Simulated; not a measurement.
# S4Nb2Sn2, LDA: a self-consistent calculation at fixed positions

Program: an electronic-structure code (development build), plane waves with its own PAW datasets. The cell matches entry 1524323 of the Crystallography Open Database, at 0.995 times its volume per atom.

## Input

Lengths are in Å, energies in eV and positions fractional. Keys for the starting density, mixing and convergence are left out.

```yaml
crystal:
  lattice:
    - [3.31881391, 0.0, 0.0]
    - [-1.65940696, 2.87417872, 0.0]
    - [0.0, 0.0, 17.34289943]
  atoms:
    - { symbol: S, position: [0.0, 0.0, 0.16] }
    - { symbol: S, position: [0.0, 0.0, 0.66] }
    - { symbol: S, position: [0.0, 0.0, 0.34] }
    - { symbol: S, position: [0.0, 0.0, 0.84] }
    - { symbol: Nb, position: [0.3333, 0.6667, 0.25] }
    - { symbol: Nb, position: [0.6666, 0.3333, 0.75] }
    - { symbol: Sn, position: [0.0, 0.0, 0.0] }
    - { symbol: Sn, position: [0.0, 0.0, 0.5] }
kpoints:
  mp_grid: { grid: [6, 6, 1], shift: [0.0, 0.0, 0.5] }
magnetization:
  spin_polarized: false
scf:
  occupations: { method: fermi_dirac }
hamiltonian:
  pseudopotentials: { kind: paw }
  xc: lda
basis:
  ecutwfc: 420
```

## Result

- Free energy: -24130.3525 eV per cell, -3016.2941 eV per atom (its zero depends on the PAW datasets)
- Energy extrapolated to zero smearing: -24130.3017 eV per cell
- Valence electrons: 78
- k-points at the start of the run: 13
- Spin: not polarised

Electrons near each atom are the smooth valence density's integral over a sphere (radii in Å: S 1.32, Nb 1.40, Sn 1.40). The spheres may overlap, only waves up to 11 Å⁻¹ are summed, and the values aren't ionic charges.

| Atom | Electrons |
|---|---|
| S 1 | 5.48 |
| S 2 | 5.48 |
| S 3 | 5.48 |
| S 4 | 5.48 |
| Nb 5 | 11.56 |
| Nb 6 | 11.56 |
| Sn 7 | 12.12 |
| Sn 8 | 12.12 |

Long-wave Fourier components of the smooth valence density, as its integral over the cell times exp(-iG·r), in electrons:

| h k l | d, Å | Re | Im |
|---|---|---|---|
| 0 0 2 | 8.671 | -7.24 | 0.00 |
| 0 0 4 | 4.336 | 29.0 | 0.00 |
| 0 0 6 | 2.890 | 12.5 | 0.00 |
| 0 1 0 | 2.874 | 18.8 | 0.00 |
| 1 -1 0 | 2.874 | 18.8 | 0.00 |
| 1 0 0 | 2.874 | 18.8 | 0.00 |
| 0 1 1 | 2.836 | 11.0 | 0.00 |
| 0 1 -1 | 2.836 | -11.0 | 0.00 |
| 1 0 1 | 2.836 | -11.0 | 0.00 |
| 1 0 -1 | 2.836 | 11.0 | 0.00 |
| 1 -1 1 | 2.836 | 11.0 | 0.00 |
| 1 -1 -1 | 2.836 | -11.0 | 0.00 |
| 0 1 2 | 2.728 | 17.2 | 0.00 |
| 0 1 -2 | 2.728 | 17.2 | 0.00 |

This state isn't known to be the ground state.
